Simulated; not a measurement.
# O6Ge2Cu2, HSE06: a self-consistent calculation at fixed positions

Program: an electronic-structure code (development build), plane waves with its own PAW datasets. The cell is a crystal's, with a point defect. It was generated, and needn't be a real material.

## Input

Lengths are in Å, energies in eV and positions fractional. Keys for the starting density, mixing and convergence are left out.

```yaml
crystal:
  lattice:
    - [4.825068, 0.051253, -0.053834]
    - [0.090252, 8.647927, 0.042618]
    - [-0.032916, 0.014798, 2.937337]
  atoms:
    - { symbol: O, position: [0.866929, 0.251316, 0.999328] }
    - { symbol: O, position: [0.125135, 0.746839, 0.993733] }
    - { symbol: Ge, position: [0.278481, 0.086652, 0.492296] }
    - { symbol: O, position: [0.706531, 0.919566, 0.49586] }
    - { symbol: O, position: [0.282113, 0.412397, 0.489972] }
    - { symbol: O, position: [0.713957, 0.584449, 0.496602] }
    - { symbol: O, position: [0.083681, 0.250481, 0.490645] }
    - { symbol: Ge, position: [0.929401, 0.746473, 0.499977] }
    - { symbol: Cu, position: [0.50387, 0.999077, 0.994806] }
    - { symbol: Cu, position: [0.50404, 0.503239, 0.999761] }
kpoints:
  mp_grid: { grid: [3, 1, 4], shift: [0, 0, 0] }
magnetization:
  spin_polarized: false
scf:
  occupations: { method: fermi_dirac, width: 0.0218 }
hamiltonian:
  pseudopotentials: { kind: paw }
  xc: hse06
basis:
  ecutwfc: 420
```

## Result

The hybrid ran on the mesh above. Its free energy and density were then corrected to a 4×2×6 mesh, by adding the change that a PBE run showed between the two meshes.

- Free energy: -25226.3378 eV per cell, -2522.6338 eV per atom (its zero depends on the PAW datasets)
- Valence electrons: 102
- k-points at the start of the run: 7
- Spin: not polarised

Electrons near each atom are the smooth valence density's integral over a sphere (radii in Å: O 0.95, Ge 1.40, Cu 1.40). The spheres may overlap, only waves up to 11 Å⁻¹ are summed, and the values aren't ionic charges.

| Atom | Electrons |
|---|---|
| O 1 | 5.30 |
| O 2 | 5.85 |
| Ge 3 | 14.46 |
| O 4 | 5.80 |
| O 5 | 5.49 |
| O 6 | 5.78 |
| O 7 | 5.61 |
| Ge 8 | 14.80 |
| Cu 9 | 19.97 |
| Cu 10 | 18.92 |

Long-wave Fourier components of the smooth valence density, as the integral over the cell of the density times exp(-iG·r), in electrons:

| h k l | d, Å | Re | Im |
|---|---|---|---|
| 0 1 0 | 8.646 | 5.89 | 3.71 |
| 1 0 0 | 4.823 | -17.2 | -2.98 |
| 0 2 0 | 4.323 | 19.4 | -6.59 |
| 1 1 0 | 4.251 | -14.7 | 0.50 |
| 1 -1 0 | 4.175 | 11.5 | -11.0 |
| 1 2 0 | 3.254 | -56.0 | -2.77 |
| 1 -2 0 | 3.186 | -46.5 | -4.05 |
| 0 0 1 | 2.937 | 1.49 | -0.48 |
| 0 3 0 | 2.882 | 1.25 | -9.31 |
| 0 1 1 | 2.789 | -4.85 | -1.70 |
| 0 1 -1 | 2.772 | -3.52 | -2.26 |
| 1 0 -1 | 2.534 | -27.6 | 3.55 |
| 1 3 0 | 2.498 | -19.4 | -4.75 |
| 1 0 1 | 2.484 | -28.2 | 2.94 |

This state isn't known to be the ground state.
